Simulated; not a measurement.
# F6Rb2Ca2, a composed functional: a self-consistent calculation at fixed positions

Program: an electronic-structure code (development build), plane waves with its own PAW datasets. The cell is a known structure type with other elements put in, at an estimated volume, with no exact symmetry. It was generated, and needn't be a real material.

## Input

Lengths are in Å, energies in eV and positions fractional. Keys for the starting density, mixing and convergence are left out.

```yaml
crystal:
  lattice:
    - [9.30914644, -0.16392473, -0.09448683]
    - [-0.08196186, 4.47296827, -0.0538787]
    - [-0.04724341, -0.0538787, 4.71925102]
  atoms:
    - { symbol: F, position: [0.000978, 0.479951, 0.515573] }
    - { symbol: F, position: [0.494888, 0.48961, 0.492844] }
    - { symbol: F, position: [0.248135, 0.987202, 0.527159] }
    - { symbol: F, position: [0.751385, 0.011059, 0.512885] }
    - { symbol: F, position: [0.254137, 0.512809, 0.006355] }
    - { symbol: F, position: [0.743233, 0.494015, 0.009578] }
    - { symbol: Rb, position: [0.004192, 0.00691, 0.011872] }
    - { symbol: Rb, position: [0.496058, 0.007402, 0.978323] }
    - { symbol: Ca, position: [0.247719, 0.506374, 0.509701] }
    - { symbol: Ca, position: [0.751984, 0.483646, 0.494111] }
kpoints:
  mp_grid: { grid: [2, 4, 4], shift: [0.0, 0.5, 0.0] }
magnetization:
  spin_polarized: false
scf:
  occupations: { method: fermi_dirac }
  lower_state_search: "off"
hamiltonian:
  pseudopotentials: { kind: paw }
  xc: { exchange: { b88: 0.61, rpw86: 0.39 }, correlation: vwn5 }
basis:
  ecutwfc: 420
```

## Result

- Free energy: -15308.6844 eV per cell, -1530.8684 eV per atom (its zero depends on the PAW datasets)
- Energy extrapolated to zero smearing: -15308.6844 eV per cell
- Valence electrons: 80
- k-points at the start of the run: 16
- Spin: not polarised

Electrons near each atom are the smooth valence density's integral over a sphere (radii in Å: F 0.96, Rb 1.40, Ca 1.40). The spheres may overlap, only waves up to 11 Å⁻¹ are summed, and the values aren't ionic charges.

| Atom | Electrons |
|---|---|
| F 1 | 6.72 |
| F 2 | 6.71 |
| F 3 | 6.73 |
| F 4 | 6.73 |
| F 5 | 6.71 |
| F 6 | 6.71 |
| Rb 7 | 7.43 |
| Rb 8 | 7.44 |
| Ca 9 | 8.55 |
| Ca 10 | 8.54 |

Long-wave Fourier components of the smooth valence density, as the integral over the cell of the density times exp(-iG·r), in electrons:

| h k l | d, Å | Re | Im |
|---|---|---|---|
| 1 0 0 | 9.303 | -0.12 | -0.68 |
| 0 0 1 | 4.718 | -15.3 | 1.90 |
| 2 0 0 | 4.652 | -15.4 | 0.04 |
| 0 1 0 | 4.470 | -15.3 | -1.89 |
| 1 0 -1 | 4.243 | -2.10 | 0.13 |
| 1 0 1 | 4.173 | 0.69 | -0.39 |
| 1 -1 0 | 4.087 | -2.24 | 0.36 |
| 1 1 0 | 3.973 | 3.04 | -0.39 |
| 2 0 -1 | 3.347 | 9.86 | -0.03 |
| 0 1 -1 | 3.284 | 9.69 | -0.62 |
| 2 -1 0 | 3.283 | 9.68 | 1.34 |
| 2 0 1 | 3.278 | 9.58 | -0.89 |
| 0 1 1 | 3.207 | 9.37 | 3.13 |
| 2 1 0 | 3.166 | 9.27 | -1.58 |

This state isn't known to be the ground state.
